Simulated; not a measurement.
# S4SiInCd, a composed functional: a self-consistent calculation at fixed positions

Program: an electronic-structure code (development build), plane waves with its own PAW datasets. The cell is a known structure type with other elements put in, at an estimated volume. It was generated, and needn't be a real material.

## Input

Lengths are in Å, energies in eV and positions fractional. Keys for the starting density, mixing and convergence are left out.

```yaml
crystal:
  lattice:
    - [3.930252, 0.0, 0.0]
    - [-1.965126, 3.403698, 0.0]
    - [0.0, 0.0, 12.774573]
  atoms:
    - { symbol: S, position: [0.0, 0.0, 0.342] }
    - { symbol: S, position: [0.3333, 0.6667, 0.102] }
    - { symbol: Si, position: [0.3333, 0.6667, 0.286] }
    - { symbol: In, position: [0.3333, 0.6667, 0.804] }
    - { symbol: Cd, position: [0.0, 0.0, 0.537] }
    - { symbol: S, position: [0.6667, 0.3333, 0.923] }
    - { symbol: S, position: [0.3333, 0.6667, 0.611] }
kpoints:
  mp_grid: { grid: [5, 5, 2], shift: [0.0, 0.0, 0.5] }
magnetization:
  spin_polarized: false
scf:
  occupations: { method: cold, width: 0.0339 }
  lower_state_search: "off"
hamiltonian:
  pseudopotentials: { kind: paw }
  xc: { exchange: r2scan, correlation: pbe }
basis:
  ecutwfc: 500
```

## Result

- Free energy: -18142.4717 eV per cell, -2591.7817 eV per atom (its zero depends on the PAW datasets)
- Energy extrapolated to zero smearing: -18142.4716 eV per cell
- Valence electrons: 61
- k-points at the start of the run: 15
- Spin: not polarised

Electrons near each atom are the smooth valence density's integral over a sphere (radii in Å: S 1.32, Si 1.40, In 1.40, Cd 1.40). The spheres may overlap, only waves up to 11 Å⁻¹ are summed, and the values aren't ionic charges.

| Atom | Electrons |
|---|---|
| S 1 | 5.42 |
| S 2 | 5.06 |
| Si 3 | 3.19 |
| In 4 | 11.28 |
| Cd 5 | 18.86 |
| S 6 | 5.07 |
| S 7 | 5.53 |

Long-wave Fourier components of the smooth valence density, as its integral over the cell times exp(-iG·r), in electrons:

| h k l | d, Å | Re | Im |
|---|---|---|---|
| 0 0 1 | 12.775 | -13.3 | 10.7 |
| 0 0 2 | 6.387 | 8.00 | -1.05 |
| 0 0 3 | 4.258 | -14.4 | 9.73 |
| 1 -1 0 | 3.404 | 8.10 | 11.1 |
| 0 1 0 | 3.404 | 8.12 | 11.1 |
| 1 0 0 | 3.404 | 8.12 | -11.1 |
| 1 -1 1 | 3.289 | -22.5 | -3.49 |
| 1 -1 -1 | 3.289 | -13.5 | 3.05 |
| 0 1 1 | 3.289 | -22.5 | -3.49 |
| 0 1 -1 | 3.289 | -13.5 | 3.04 |
| 1 0 1 | 3.289 | -13.5 | -3.04 |
| 1 0 -1 | 3.289 | -22.5 | 3.49 |
| 0 0 4 | 3.194 | 2.05 | -21.9 |
| 1 -1 2 | 3.004 | 14.9 | -10.8 |

This state isn't known to be the ground state.
